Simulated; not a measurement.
# HoC2, r2SCAN +U: a self-consistent calculation at fixed positions

Program: an electronic-structure code (development build), plane waves with its own PAW datasets. The cell is a slab in vacuum. It was generated, and needn't be a real material.

## Input

Lengths are in Å, energies in eV and positions fractional. Keys for the starting density, mixing and convergence are left out.

```yaml
crystal:
  lattice:
    - [4.211586, 0.0, 0.0]
    - [-0.671883, -4.052688, 0.0]
    - [0.0, 0.0, 17.07919146]
  atoms:
    - { symbol: Ho, position: [0.260234, 0.274995, 0.50231836], spin: 4.0 }
    - { symbol: C, position: [0.646159, 0.835752, 0.49768164] }
    - { symbol: C, position: [0.843585, 0.647017, 0.50126551] }
kpoints:
  mp_grid: { grid: [4, 5, 1], shift: [0.5, 0.5, 0.0] }
magnetization:
  spin_polarized: true
scf:
  occupations: { method: fermi_dirac }
hamiltonian:
  pseudopotentials: { kind: paw }
  xc: r2scan
  hubbard:
    projectors: all-electron-ortho-atomic
    sites: [{ species: Ho, l: f, u_eff: 4.22 }]
efield:
  axis: 3
  dipole_correction: true
basis:
  ecutwfc: 500
```

## Result

- Free energy: -11833.8631 eV per cell, -3944.6210 eV per atom (its zero depends on the PAW datasets)
- Energy extrapolated to zero smearing: -11833.8486 eV per cell
- Valence electrons: 29
- k-points at the start of the run: 10
- Spin: collinear
- Total spin moment of the cell: about 3.1 μB

Electrons near each atom are the smooth valence density's integral over a sphere (radii in Å: Ho 1.40, C 1.06). The spheres may overlap, only waves up to 11 Å⁻¹ are summed, and the values aren't ionic charges. The spin moments are the program's own, from other spheres that don't overlap.

| Atom | Electrons | Spin moment, μB |
|---|---|---|
| Ho 1 | 18.92 | 3.08 |
| C 2 | 4.30 | -0.01 |
| C 3 | 4.31 | -0.01 |

Eigenvalues of the Hubbard occupation matrices (spin up; spin down):

- Ho 1 4f: 0.99 1.00 1.00 1.00 1.00 1.00 1.00; 0.00 0.00 0.00 0.90 0.99 0.99 0.99

Long-wave Fourier components of the smooth valence density, as the integral over the cell of the density times exp(-iG·r), in electrons:

| h k l | d, Å | Re | Im |
|---|---|---|---|
| 0 0 1 | 17.079 | -28.5 | 0.26 |
| 0 0 2 | 8.540 | 27.2 | -0.51 |
| 0 0 3 | 5.693 | -25.3 | 0.72 |
| 0 0 4 | 4.270 | 23.0 | -0.90 |
| 1 0 0 | 4.155 | -1.21 | -10.9 |
| 0 1 0 | 4.053 | -2.78 | -10.6 |
| 1 0 1 | 4.037 | 1.44 | 10.9 |
| 1 0 -1 | 4.037 | 0.95 | 10.8 |
| 0 1 1 | 3.943 | 2.99 | 10.4 |
| 0 1 -1 | 3.943 | 2.51 | 10.6 |
| 1 0 2 | 3.736 | -1.62 | -10.7 |
| 1 0 -2 | 3.736 | -0.68 | -10.6 |
| 0 1 2 | 3.661 | -3.13 | -10.2 |
| 0 1 -2 | 3.661 | -2.19 | -10.5 |

This state isn't known to be the ground state. An open f shell has many self-consistent states, and a run often ends in a higher one.
